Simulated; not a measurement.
# La2Ge2Mg2, a composed functional: a self-consistent calculation at fixed positions

Program: an electronic-structure code (development build), plane waves with its own PAW datasets. The cell is a known structure type with other elements put in, at an estimated volume, with no exact symmetry. It was generated, and needn't be a real material.

## Input

Lengths are in Å, energies in eV and positions fractional. Keys for the starting density, mixing and convergence are left out.

```yaml
crystal:
  lattice:
    - [4.5648427, 0.0055923, 0.00254649]
    - [0.0055923, 4.43161027, -0.01355033]
    - [0.00420221, -0.02236319, 7.2854024]
  atoms:
    - { symbol: La, position: [0.751335, 0.244228, 0.497142] }
    - { symbol: La, position: [0.252939, 0.767044, 0.484776] }
    - { symbol: Ge, position: [0.232284, 0.267706, 0.760928] }
    - { symbol: Ge, position: [0.775831, 0.733506, 0.240866] }
    - { symbol: Mg, position: [0.295355, 0.265787, 0.183062] }
    - { symbol: Mg, position: [0.773941, 0.757431, 0.859558] }
kpoints:
  mp_grid: { grid: [4, 4, 3], shift: [0.5, 0.0, 0.0] }
magnetization:
  spin_polarized: false
scf:
  occupations: { method: fermi_dirac, width: 0.0324 }
  lower_state_search: "off"
hamiltonian:
  pseudopotentials: { kind: paw }
  xc:
    exchange: { pbe: { weight: 1.0, kappa: 0.982, mu: 0.216 } }
    correlation: pbesol
basis:
  ecutwfc: 420
```

## Result

- Free energy: -24976.6126 eV per cell, -4162.7688 eV per atom (its zero depends on the PAW datasets)
- Energy extrapolated to zero smearing: -24976.6066 eV per cell
- Valence electrons: 70
- k-points at the start of the run: 24
- Spin: not polarised

Electrons near each atom are the smooth valence density's integral over a sphere (radii in Å: La 1.40, Ge 1.40, Mg 1.40). The spheres may overlap, only waves up to 11 Å⁻¹ are summed, and the values aren't ionic charges.

| Atom | Electrons |
|---|---|
| La 1 | 8.52 |
| La 2 | 8.54 |
| Ge 3 | 12.94 |
| Ge 4 | 13.09 |
| Mg 5 | 8.89 |
| Mg 6 | 8.76 |

Long-wave Fourier components of the smooth valence density, as its integral over the cell times exp(-iG·r), in electrons:

| h k l | d, Å | Re | Im |
|---|---|---|---|
| 0 0 1 | 7.285 | -6.86 | -2.36 |
| 1 0 0 | 4.565 | 2.06 | 0.14 |
| 0 1 0 | 4.431 | -1.97 | -0.02 |
| 1 0 1 | 3.870 | 8.66 | 4.11 |
| 1 0 -1 | 3.866 | -8.47 | -0.66 |
| 0 1 -1 | 3.796 | -10.2 | 0.90 |
| 0 1 1 | 3.776 | 8.04 | 2.58 |
| 0 0 2 | 3.643 | -17.4 | 3.33 |
| 1 1 0 | 3.184 | -25.1 | 4.31 |
| 1 -1 0 | 3.176 | 25.0 | -2.72 |
| 1 1 -1 | 2.921 | -17.5 | 2.09 |
| 1 -1 1 | 2.917 | 10.6 | -1.23 |
| 1 1 1 | 2.913 | -13.7 | 2.54 |
| 1 -1 -1 | 2.906 | 21.0 | -0.38 |

This state isn't known to be the ground state.
